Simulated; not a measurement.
# O2Pd2, a composed functional: a self-consistent calculation at fixed positions

Program: an electronic-structure code (development build), plane waves with its own PAW datasets. The cell is strained, with displaced atoms. It was generated, and needn't be a real material.

## Input

Lengths are in Å, energies in eV and positions fractional. Keys for the starting density, mixing and convergence are left out.

```yaml
crystal:
  lattice:
    - [2.938366, -0.003772, 0.047589]
    - [-0.003772, 3.02964, -0.030128]
    - [0.083675, -0.052973, 5.210934]
  atoms:
    - { symbol: O, position: [0.995053, 0.022616, 0.256242] }
    - { symbol: O, position: [0.983694, 0.993554, 0.736122] }
    - { symbol: Pd, position: [0.521501, 0.980924, 0.001089], spin: 1.0 }
    - { symbol: Pd, position: [0.994744, 0.497731, 0.498163], spin: 1.0 }
kpoints:
  mp_grid: { grid: [4, 4, 2], shift: [0, 0, 0] }
magnetization:
  spin_polarized: true
scf:
  occupations: { method: fermi_dirac }
hamiltonian:
  pseudopotentials: { kind: paw }
  xc:
    exchange: pbe
    correlation: pbe
    exx: { coeff: 0.219, omega: 0.313 }
basis:
  ecutwfc: 420
```

## Result

The hybrid ran on the mesh above. Its free energy and density were then corrected to a 6×6×4 mesh, by adding the change that a PBE run showed between the two meshes.

- Free energy: -15080.9189 eV per cell, -3770.2297 eV per atom (its zero depends on the PAW datasets)
- Valence electrons: 48
- k-points at the start of the run: 20
- Spin: collinear, with every site's spin moment under 0.01 μB

Electrons near each atom are the smooth valence density's integral over a sphere (radii in Å: O 0.95, Pd 1.40). The spheres may overlap, only waves up to 11 Å⁻¹ are summed, and the values aren't ionic charges.

| Atom | Electrons |
|---|---|
| O 1 | 5.82 |
| O 2 | 5.82 |
| Pd 3 | 17.78 |
| Pd 4 | 17.93 |

Long-wave Fourier components of the smooth valence density, as the integral over the cell of the density times exp(-iG·r), in electrons:

| h k l | d, Å | Re | Im |
|---|---|---|---|
| 0 0 1 | 5.208 | -0.69 | -0.29 |
| 0 1 0 | 3.029 | 8.52 | 0.76 |
| 1 0 0 | 2.937 | 8.53 | 2.50 |
| 0 1 -1 | 2.642 | 20.9 | 1.29 |
| 0 0 2 | 2.604 | 12.7 | -0.29 |
| 0 1 1 | 2.596 | 19.1 | 1.43 |
| 1 0 1 | 2.594 | -21.0 | 0.94 |
| 1 0 -1 | 2.524 | -20.0 | 1.06 |
| 1 -1 0 | 2.111 | -9.30 | 2.61 |
| 1 1 0 | 2.107 | -9.53 | -0.15 |
| 0 1 -2 | 1.995 | -6.17 | 1.64 |
| 1 -1 1 | 1.982 | 0.20 | 2.10 |
| 1 0 2 | 1.980 | -5.91 | 0.86 |
| 1 1 1 | 1.959 | -1.11 | 0.53 |

This state isn't known to be the ground state.
